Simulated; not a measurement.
# NaCs2Cl4Y2, PBE: a self-consistent calculation at fixed positions

Program: an electronic-structure code (development build), plane waves with its own PAW datasets. The cell is disordered. It was generated, and needn't be a real material.

## Input

Lengths are in Å, energies in eV and positions fractional. Keys for the starting density, mixing and convergence are left out.

```yaml
crystal:
  lattice:
    - [5.414063, 0.268076, 1.455059]
    - [1.159062, 7.773754, 1.611287]
    - [0.693735, -0.988656, 7.492368]
  atoms:
    - { symbol: Na, position: [0.101387, 0.807203, 0.253994] }
    - { symbol: Cs, position: [0.798687, 0.437459, 0.409959] }
    - { symbol: Cs, position: [0.033139, 0.070203, 0.801767] }
    - { symbol: Cl, position: [0.211458, 0.420968, 0.613164] }
    - { symbol: Cl, position: [0.494865, 0.935007, 0.98197] }
    - { symbol: Cl, position: [0.496998, 0.227275, 0.748153] }
    - { symbol: Cl, position: [0.695264, 0.939471, 0.581848] }
    - { symbol: "Y", position: [0.934539, 0.637571, 0.930754] }
    - { symbol: "Y", position: [0.45522, 0.417472, 0.065301] }
kpoints:
  mp_grid: { grid: [4, 3, 3], shift: [0.5, 0.0, 0.0] }
magnetization:
  spin_polarized: false
scf:
  occupations: { method: fermi_dirac }
  lower_state_search: "off"
hamiltonian:
  pseudopotentials: { kind: paw }
  xc: pbe
basis:
  ecutwfc: 420
```

## Result

- Free energy: -24847.7929 eV per cell, -2760.8659 eV per atom (its zero depends on the PAW datasets)
- Energy extrapolated to zero smearing: -24847.6680 eV per cell
- Valence electrons: 77
- k-points at the start of the run: 18
- Spin: not polarised

Electrons near each atom are the smooth valence density's integral over a sphere (radii in Å: Na 1.40, Cs 1.40, Cl 1.28, Y 1.40). The spheres may overlap, only waves up to 11 Å⁻¹ are summed, and the values aren't ionic charges.

| Atom | Electrons |
|---|---|
| Na 1 | 8.27 |
| Cs 2 | 6.72 |
| Cs 3 | 6.74 |
| Cl 4 | 6.29 |
| Cl 5 | 6.22 |
| Cl 6 | 6.36 |
| Cl 7 | 6.22 |
| Y 8 | 8.78 |
| Y 9 | 8.82 |

Long-wave Fourier components of the smooth valence density, as its integral over the cell times exp(-iG·r), in electrons:

| h k l | d, Å | Re | Im |
|---|---|---|---|
| 0 1 0 | 7.793 | -4.58 | 0.04 |
| 0 0 1 | 7.143 | 8.99 | 9.10 |
| 0 1 1 | 5.280 | 9.81 | 12.2 |
| 0 1 -1 | 5.252 | -11.4 | -1.44 |
| 1 0 0 | 5.150 | 1.73 | 0.46 |
| 1 0 1 | 5.034 | -6.79 | -6.97 |
| 1 1 0 | 4.818 | -3.30 | 15.2 |
| 1 1 1 | 4.733 | -3.81 | -10.5 |
| 1 -1 0 | 3.914 | 0.07 | -10.9 |
| 0 2 0 | 3.897 | 7.99 | 13.0 |
| 1 -1 1 | 3.857 | -6.08 | -5.31 |
| 1 0 -1 | 3.648 | -1.85 | -0.77 |
| 0 0 2 | 3.571 | 2.97 | -0.76 |
| 1 0 2 | 3.526 | -15.7 | 19.9 |

This state isn't known to be the ground state.
